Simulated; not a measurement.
# TbBRh3, a composed functional: a self-consistent calculation at fixed positions

Program: an electronic-structure code (development build), plane waves with its own PAW datasets. The cell is a known structure type with other elements put in, at an estimated volume. It was generated, and needn't be a real material.

## Input

Lengths are in Å, energies in eV and positions fractional. Keys for the starting density, mixing and convergence are left out.

```yaml
crystal:
  lattice:
    - [4.19173955, 0.0, 0.0]
    - [0.0, 4.19173955, 0.0]
    - [0.0, 0.0, 4.19173955]
  atoms:
    - { symbol: Tb, position: [0.0, 0.0, 0.0], spin: 6.0 }
    - { symbol: B, position: [0.5, 0.5, 0.5] }
    - { symbol: Rh, position: [0.0, 0.5, 0.5], spin: -1.0 }
    - { symbol: Rh, position: [0.5, 0.0, 0.5], spin: 1.0 }
    - { symbol: Rh, position: [0.5, 0.5, 0.0], spin: -1.0 }
kpoints:
  mp_grid: { grid: [3, 3, 3], shift: [0, 0, 0] }
magnetization:
  spin_polarized: true
scf:
  occupations: { method: fermi_dirac }
hamiltonian:
  pseudopotentials: { kind: paw }
  xc:
    exchange: pbe
    correlation: pbe
    exx: { coeff: 0.314, omega: 0.131 }
basis:
  ecutwfc: 420
```

## Result

The hybrid ran on the mesh above. Its free energy and density were then corrected to a 4×4×4 mesh, by adding the change that a PBE run showed between the two meshes.

- Free energy: -29322.7534 eV per cell, -5864.5507 eV per atom (its zero depends on the PAW datasets)
- Valence electrons: 73
- k-points at the start of the run: 6
- Spin: collinear
- Total spin moment of the cell: about 4.9 μB

Electrons near each atom are the smooth valence density's integral over a sphere (radii in Å: Tb 1.40, B 1.15, Rh 1.40). The spheres may overlap, only waves up to 11 Å⁻¹ are summed, and the values aren't ionic charges. The spin moments are the program's own, from other spheres that don't overlap.

| Atom | Electrons | Spin moment, μB |
|---|---|---|
| Tb 1 | 16.75 | 6.12 |
| B 2 | 3.39 | 0.08 |
| Rh 3 | 16.52 | -0.49 |
| Rh 4 | 16.52 | -0.49 |
| Rh 5 | 16.52 | -0.49 |

Long-wave Fourier components of the smooth valence density, as its integral over the cell times exp(-iG·r), in electrons:

| h k l | d, Å | Re | Im |
|---|---|---|---|
| 0 0 1 | 4.192 | -1.08 | 0.00 |
| 0 1 0 | 4.192 | -1.08 | 0.00 |
| 1 0 0 | 4.192 | -1.08 | 0.00 |
| 0 1 1 | 2.964 | 1.99 | 0.00 |
| 0 1 -1 | 2.964 | 1.99 | 0.00 |
| 1 0 1 | 2.964 | 1.98 | 0.00 |
| 1 0 -1 | 2.964 | 1.98 | 0.00 |
| 1 1 0 | 2.964 | 1.99 | 0.00 |
| 1 -1 0 | 2.964 | 1.99 | 0.00 |
| 1 1 1 | 2.420 | 34.5 | 0.00 |
| 1 1 -1 | 2.420 | 34.5 | 0.00 |
| 1 -1 1 | 2.420 | 34.5 | 0.00 |
| 1 -1 -1 | 2.420 | 34.5 | 0.00 |
| 0 0 2 | 2.096 | 30.0 | 0.00 |

This state isn't known to be the ground state. An open f shell has many self-consistent states, and a run often ends in a higher one.
